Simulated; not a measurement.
# Sr2CuO2Cl2, r2SCAN: a self-consistent calculation at fixed positions

Program: an electronic-structure code (development build), plane waves with its own PAW datasets. The cell is strained, with displaced atoms. It was generated, and needn't be a real material.

## Input

Lengths are in Å, energies in eV and positions fractional. Keys for the starting density, mixing and convergence are left out.

```yaml
crystal:
  lattice:
    - [0.037229, 3.978628, 0.000984]
    - [4.013008, 0.037229, -0.008028]
    - [2.040891, 2.005996, -7.674284]
  atoms:
    - { symbol: Sr, position: [0.38925, 0.387371, 0.205461] }
    - { symbol: Sr, position: [0.59745, 0.658494, 0.778862] }
    - { symbol: Cu, position: [0.967056, 0.02647, 0.025433] }
    - { symbol: O, position: [0.528549, 0.995019, 0.976389] }
    - { symbol: O, position: [0.041076, 0.509305, 0.985861] }
    - { symbol: Cl, position: [0.172836, 0.165547, 0.63798] }
    - { symbol: Cl, position: [0.822408, 0.818656, 0.363197] }
kpoints:
  mp_grid: { grid: [5, 5, 3], shift: [0.5, 0.5, 0.5] }
magnetization:
  spin_polarized: false
scf:
  occupations: { method: methfessel_paxton, width: 0.0201 }
  lower_state_search: "off"
hamiltonian:
  pseudopotentials: { kind: paw }
  xc: r2scan
basis:
  ecutwfc: 500
```

## Result

- Free energy: -17056.1695 eV per cell, -2436.5956 eV per atom (its zero depends on the PAW datasets)
- Energy extrapolated to zero smearing: -17056.1694 eV per cell
- Valence electrons: 65
- k-points at the start of the run: 38
- Spin: not polarised

Electrons near each atom are the smooth valence density's integral over a sphere (radii in Å: Sr 1.40, Cu 1.40, O 0.95, Cl 1.28). The spheres may overlap, only waves up to 11 Å⁻¹ are summed, and the values aren't ionic charges.

| Atom | Electrons |
|---|---|
| Sr 1 | 8.07 |
| Sr 2 | 8.12 |
| Cu 3 | 18.92 |
| O 4 | 5.69 |
| O 5 | 5.69 |
| Cl 6 | 6.29 |
| Cl 7 | 6.28 |

Long-wave Fourier components of the smooth valence density, as the integral over the cell of the density times exp(-iG·r), in electrons:

| h k l | d, Å | Re | Im |
|---|---|---|---|
| 0 0 1 | 7.671 | 25.1 | -1.19 |
| 0 1 1 | 3.886 | 7.92 | -3.15 |
| 0 1 0 | 3.878 | 12.2 | -0.82 |
| 1 0 0 | 3.851 | 10.2 | 2.54 |
| 1 0 1 | 3.850 | 10.2 | -0.75 |
| 0 0 2 | 3.835 | 13.1 | -3.64 |
| 0 1 2 | 3.163 | 8.11 | -6.45 |
| 0 1 -1 | 3.151 | 13.0 | -1.40 |
| 1 0 -1 | 3.141 | 10.4 | 5.12 |
| 1 0 2 | 3.139 | 11.7 | -2.11 |
| 1 1 1 | 2.852 | 20.5 | -0.75 |
| 1 -1 0 | 2.799 | 19.2 | 8.23 |
| 1 1 2 | 2.675 | 3.80 | -4.08 |
| 1 1 0 | 2.671 | 2.72 | 2.21 |

This state isn't known to be the ground state.
